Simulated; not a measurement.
# LiCs2F6Si, PBE: a self-consistent calculation at fixed positions

Program: an electronic-structure code (development build), plane waves with its own PAW datasets. The cell is a known structure type with other elements put in, then strained and with its atoms displaced. It was generated, and needn't be a real material.

## Input

Lengths are in Å, energies in eV and positions fractional. Keys for the starting density, mixing and convergence are left out.

```yaml
crystal:
  lattice:
    - [2.928368, 5.419627, -0.202078]
    - [-3.174052, 5.561472, -0.191593]
    - [-0.008534, -0.184986, 5.025358]
  atoms:
    - { symbol: Li, position: [0.028726, 0.00896, 0.493858] }
    - { symbol: Cs, position: [0.345987, 0.322138, 0.273508] }
    - { symbol: Cs, position: [0.679312, 0.663077, 0.725126] }
    - { symbol: F, position: [0.141472, 0.16581, 0.742063] }
    - { symbol: F, position: [0.731915, 0.115654, 0.745167] }
    - { symbol: F, position: [0.144725, 0.728706, 0.760692] }
    - { symbol: F, position: [0.246007, 0.876003, 0.220169] }
    - { symbol: F, position: [0.861358, 0.851273, 0.235584] }
    - { symbol: F, position: [0.86844, 0.271464, 0.21936] }
    - { symbol: Si, position: [0.966803, 0.023484, 0.983776] }
kpoints:
  mp_grid: { grid: [4, 4, 4], shift: [0.0, 0.0, 0.5] }
magnetization:
  spin_polarized: false
scf:
  occupations: { method: fermi_dirac }
  lower_state_search: "off"
hamiltonian:
  pseudopotentials: { kind: paw }
  xc: pbe
basis:
  ecutwfc: 420
```

## Result

- Free energy: -17041.3677 eV per cell, -1704.1368 eV per atom (its zero depends on the PAW datasets)
- Energy extrapolated to zero smearing: -17041.3169 eV per cell
- Valence electrons: 67
- k-points at the start of the run: 32
- Spin: not polarised

Electrons near each atom are the smooth valence density's integral over a sphere (radii in Å: Li 1.40, Cs 1.40, F 0.96, Si 1.40). The spheres may overlap, only waves up to 11 Å⁻¹ are summed, and the values aren't ionic charges.

| Atom | Electrons |
|---|---|
| Li 1 | 4.04 |
| Cs 2 | 6.71 |
| Cs 3 | 6.70 |
| F 4 | 6.69 |
| F 5 | 6.79 |
| F 6 | 6.71 |
| F 7 | 6.76 |
| F 8 | 6.68 |
| F 9 | 6.76 |
| Si 10 | 5.04 |

Long-wave Fourier components of the smooth valence density, as its integral over the cell times exp(-iG·r), in electrons:

| h k l | d, Å | Re | Im |
|---|---|---|---|
| 1 1 0 | 5.475 | 11.8 | 0.47 |
| 0 1 0 | 5.434 | 14.0 | -0.83 |
| 1 0 0 | 5.227 | 14.9 | -0.05 |
| 0 0 1 | 5.015 | 1.11 | 0.38 |
| 1 1 -1 | 3.840 | 0.81 | 1.13 |
| 0 1 -1 | 3.744 | 1.69 | 1.33 |
| 1 0 -1 | 3.693 | 1.99 | 0.97 |
| 0 1 1 | 3.630 | -0.24 | 0.22 |
| 1 1 1 | 3.571 | 2.30 | -1.38 |
| 1 0 1 | 3.549 | 0.69 | -0.10 |
| 1 2 0 | 3.197 | 0.59 | 2.47 |
| 2 1 0 | 3.071 | 1.04 | -2.89 |
| 1 -1 0 | 3.049 | 2.71 | -0.18 |
| 1 2 -1 | 2.773 | 1.58 | 0.58 |

This state isn't known to be the ground state.
